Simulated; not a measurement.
# Na2Be2H6, PBE: a self-consistent calculation at fixed positions

Program: an electronic-structure code (development build), plane waves with its own PAW datasets. The cell is strained, with displaced atoms. It was generated, and needn't be a real material.

## Input

Lengths are in Å, energies in eV and positions fractional. Keys for the starting density, mixing and convergence are left out.

```yaml
crystal:
  lattice:
    - [6.676262, -0.018799, -0.041928]
    - [-0.009399, 3.305756, 0.001691]
    - [-0.020964, 0.001691, 3.407242]
  atoms:
    - { symbol: Na, position: [0.257528, 0.573974, 0.510255] }
    - { symbol: Na, position: [0.767666, 0.510868, 0.428312] }
    - { symbol: Be, position: [0.989618, 0.961619, 0.971669] }
    - { symbol: Be, position: [0.499814, 0.961073, 0.952628] }
    - { symbol: H, position: [0.016971, 0.043832, 0.473858] }
    - { symbol: H, position: [0.47807, 0.989621, 0.479489] }
    - { symbol: H, position: [0.243236, 0.960644, 0.914981] }
    - { symbol: H, position: [0.743618, 0.999057, 0.966671] }
    - { symbol: H, position: [0.013118, 0.518565, 0.97387] }
    - { symbol: H, position: [0.517207, 0.507202, 0.989434] }
kpoints:
  mp_grid: { grid: [3, 5, 5], shift: [0.5, 0.5, 0.0] }
magnetization:
  spin_polarized: false
scf:
  occupations: { method: fermi_dirac }
  lower_state_search: "off"
hamiltonian:
  pseudopotentials: { kind: paw }
  xc: pbe
basis:
  ecutwfc: 420
```

## Result

- Free energy: -3253.4856 eV per cell, -325.3486 eV per atom (its zero depends on the PAW datasets)
- Energy extrapolated to zero smearing: -3253.4856 eV per cell
- Valence electrons: 28
- k-points at the start of the run: 38
- Spin: not polarised

Electrons near each atom are the smooth valence density's integral over a sphere (radii in Å: Na 1.40, Be 1.31, H 0.66). The spheres may overlap, only waves up to 11 Å⁻¹ are summed, and the values aren't ionic charges.

| Atom | Electrons |
|---|---|
| Na 1 | 8.53 |
| Na 2 | 8.43 |
| Be 3 | 2.11 |
| Be 4 | 2.10 |
| H 5 | 0.68 |
| H 6 | 0.70 |
| H 7 | 0.70 |
| H 8 | 0.71 |
| H 9 | 0.72 |
| H 10 | 0.71 |

Long-wave Fourier components of the smooth valence density, as its integral over the cell times exp(-iG·r), in electrons:

| h k l | d, Å | Re | Im |
|---|---|---|---|
| 1 0 0 | 6.676 | 0.52 | -0.18 |
| 0 0 1 | 3.407 | -10.4 | -1.71 |
| 2 0 0 | 3.338 | -10.8 | 1.93 |
| 0 1 0 | 3.306 | -10.2 | 4.19 |
| 1 0 -1 | 3.050 | -3.88 | 1.38 |
| 1 0 1 | 3.019 | 3.22 | 0.62 |
| 1 -1 0 | 2.969 | -3.17 | -0.54 |
| 1 1 0 | 2.956 | 2.22 | -1.08 |
| 2 0 -1 | 2.399 | 9.88 | -3.88 |
| 0 1 1 | 2.374 | 9.55 | -0.02 |
| 0 1 -1 | 2.371 | 9.84 | -4.94 |
| 2 0 1 | 2.370 | 11.0 | -0.27 |
| 2 -1 0 | 2.356 | 10.5 | 1.42 |
| 2 1 0 | 2.342 | 9.73 | -4.60 |

This state isn't known to be the ground state.
